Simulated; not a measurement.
# SI, a composed functional: a self-consistent calculation at fixed positions

Program: an electronic-structure code (development build), plane waves with its own PAW datasets. The system is an isolated atom, molecule or cluster in a periodic box.

## Input

Lengths are in Å, energies in eV and positions fractional. Keys for the starting density, mixing and convergence are left out.

```yaml
crystal:
  lattice:
    - [12.496733, 0.0, 0.0]
    - [0.0, 11.849674, 0.0]
    - [0.0, 0.0, 12.210622]
  atoms:
    - { symbol: S, position: [0.441092374, 0.54335514, 0.447655545], spin: 0.5 }
    - { symbol: I, position: [0.558907626, 0.45664486, 0.552344455], spin: 0.5 }
kpoints:
  mp_grid: { grid: [1, 1, 1], shift: [0, 0, 0] }
magnetization:
  spin_polarized: true
scf:
  occupations: { method: fermi_dirac }
hamiltonian:
  pseudopotentials: { kind: paw }
  xc: { preset: r2scan0, exx: 0.128 }
basis:
  ecutwfc: 500
```

## Result

- Free energy: -8432.0798 eV per cell, -4216.0399 eV per atom (its zero depends on the PAW datasets)
- Energy extrapolated to zero smearing: -8432.0794 eV per cell
- Valence electrons: 23
- k-points at the start of the run: 1
- Spin: collinear
- Total spin moment of the cell: about 1.0 μB

Electrons near each atom are the smooth valence density's integral over a sphere (radii in Å: S 1.32, I 1.40). The spheres may overlap, only waves up to 11 Å⁻¹ are summed, and the values aren't ionic charges. The spin moments are the program's own, from other spheres that don't overlap.

| Atom | Electrons | Spin moment, μB |
|---|---|---|
| S 1 | 5.21 | 0.41 |
| I 2 | 15.16 | 0.08 |

Long-wave Fourier components of the smooth valence density, as its integral over the cell times exp(-iG·r), in electrons:

| h k l | d, Å | Re | Im |
|---|---|---|---|
| 1 0 0 | 12.497 | -20.6 | 3.80 |
| 0 0 1 | 12.211 | -20.9 | 3.38 |
| 0 1 0 | 11.850 | -21.2 | -2.81 |
| 1 0 1 | 8.734 | 16.3 | -6.58 |
| 1 0 -1 | 8.734 | 21.1 | -0.42 |
| 1 1 0 | 8.599 | 21.0 | -0.99 |
| 1 -1 0 | 8.599 | 17.0 | -6.11 |
| 0 1 1 | 8.504 | 21.1 | -0.57 |
| 0 1 -1 | 8.504 | 17.4 | 5.77 |
| 1 1 1 | 7.030 | -18.5 | 4.10 |
| 1 1 -1 | 7.030 | -19.7 | -2.28 |
| 1 -1 1 | 7.030 | -11.5 | 8.23 |
| 1 -1 -1 | 7.030 | -19.3 | 3.06 |
| 2 0 0 | 6.248 | 14.5 | -6.58 |

This state isn't known to be the ground state.
